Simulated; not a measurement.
# CaH2, r2SCAN: a self-consistent calculation at fixed positions

Program: an electronic-structure code (development build), plane waves with its own PAW datasets. The cell is a known structure type with other elements put in, at an estimated volume. It was generated, and needn't be a real material.

## Input

Lengths are in Å, energies in eV and positions fractional. Keys for the starting density, mixing and convergence are left out.

```yaml
crystal:
  lattice:
    - [0.0, 2.698989, 2.698989]
    - [2.698989, 0.0, 2.698989]
    - [2.698989, 2.698989, 0.0]
  atoms:
    - { symbol: Ca, position: [0.0, 0.0, 0.0] }
    - { symbol: H, position: [0.25, 0.25, 0.25] }
    - { symbol: H, position: [0.75, 0.75, 0.75] }
kpoints:
  mp_grid: { grid: [6, 6, 6], shift: [0.0, 0.0, 0.0] }
magnetization:
  spin_polarized: false
scf:
  occupations: { method: fermi_dirac, width: 0.0805 }
  lower_state_search: "off"
hamiltonian:
  pseudopotentials: { kind: paw }
  xc: r2scan
basis:
  ecutwfc: 500
```

## Result

- Free energy: -1855.5021 eV per cell, -618.5007 eV per atom (its zero depends on the PAW datasets)
- Energy extrapolated to zero smearing: -1855.5019 eV per cell
- Valence electrons: 12
- k-points at the start of the run: 16
- Spin: not polarised

Electrons near each atom are the smooth valence density's integral over a sphere (radii in Å: Ca 1.40, H 0.66). The spheres may overlap, only waves up to 11 Å⁻¹ are summed, and the values aren't ionic charges.

| Atom | Electrons |
|---|---|
| Ca 1 | 8.42 |
| H 2 | 0.68 |
| H 3 | 0.68 |

Long-wave Fourier components of the smooth valence density, as the integral over the cell of the density times exp(-iG·r), in electrons:

| h k l | d, Å | Re | Im |
|---|---|---|---|
| 0 0 1 | 3.116 | 5.82 | 0.00 |
| 0 1 0 | 3.116 | 5.82 | 0.00 |
| 1 0 0 | 3.116 | 5.82 | 0.00 |
| 1 1 1 | 3.116 | 5.82 | 0.00 |
| 0 1 1 | 2.699 | 3.57 | 0.00 |
| 1 0 1 | 2.699 | 3.57 | 0.00 |
| 1 1 0 | 2.699 | 3.57 | 0.00 |
| 0 1 -1 | 1.909 | 4.28 | 0.00 |
| 1 0 -1 | 1.909 | 4.28 | 0.00 |
| 1 1 2 | 1.909 | 4.28 | 0.00 |
| 1 2 1 | 1.909 | 4.28 | 0.00 |
| 1 -1 0 | 1.909 | 4.28 | 0.00 |
| 2 1 1 | 1.909 | 4.28 | 0.00 |
| 0 1 2 | 1.628 | 2.44 | 0.00 |

This state isn't known to be the ground state.
